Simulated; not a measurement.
# MnSe, PBE: a self-consistent calculation at fixed positions

Program: an electronic-structure code (development build), plane waves with its own PAW datasets. The cell is a crystal's, with a point defect. It was generated, and needn't be a real material.

## Input

Lengths are in Å, energies in eV and positions fractional. Keys for the starting density, mixing and convergence are left out.

```yaml
crystal:
  lattice:
    - [-0.011643, 2.727177, 2.616722]
    - [2.76401, -0.061893, 2.666972]
    - [2.715581, 2.728998, -0.013463]
  atoms:
    - { symbol: Mn, position: [0.008286, 0.009838, 0.992081] }
    - { symbol: Se, position: [0.473555, 0.506832, 0.519768] }
kpoints:
  mp_grid: { grid: [6, 6, 6], shift: [0.0, 0.0, 0.5] }
magnetization:
  spin_polarized: false
scf:
  occupations: { method: fermi_dirac }
  lower_state_search: "off"
hamiltonian:
  pseudopotentials: { kind: paw }
  xc: pbe
basis:
  ecutwfc: 420
```

## Result

- Free energy: -9366.4830 eV per cell, -4683.2415 eV per atom (its zero depends on the PAW datasets)
- Energy extrapolated to zero smearing: -9366.3515 eV per cell
- Valence electrons: 31
- k-points at the start of the run: 108
- Spin: not polarised

Electrons near each atom are the smooth valence density's integral over a sphere (radii in Å: Mn 1.40, Se 1.40). The spheres may overlap, only waves up to 11 Å⁻¹ are summed, and the values aren't ionic charges.

| Atom | Electrons |
|---|---|
| Mn 1 | 14.06 |
| Se 2 | 15.00 |

Long-wave Fourier components of the smooth valence density, as its integral over the cell times exp(-iG·r), in electrons:

| h k l | d, Å | Re | Im |
|---|---|---|---|
| 0 1 0 | 3.198 | -0.55 | -0.18 |
| 0 0 1 | 3.124 | -0.44 | 1.94 |
| 1 0 0 | 3.119 | -0.37 | -2.44 |
| 1 1 1 | 3.104 | -0.52 | -0.68 |
| 1 0 1 | 2.758 | 20.0 | 0.40 |
| 0 1 1 | 2.745 | 19.8 | -1.80 |
| 1 1 0 | 2.648 | 19.3 | 0.11 |
| 1 -1 0 | 1.967 | 14.9 | 1.65 |
| 0 1 -1 | 1.933 | 14.7 | -0.21 |
| 1 1 2 | 1.925 | 14.7 | -1.03 |
| 1 2 1 | 1.919 | 14.6 | -1.24 |
| 1 0 -1 | 1.893 | 14.1 | 1.36 |
| 2 1 1 | 1.888 | 14.3 | 0.37 |
| 1 -1 1 | 1.679 | -0.23 | -0.17 |

This state isn't known to be the ground state.
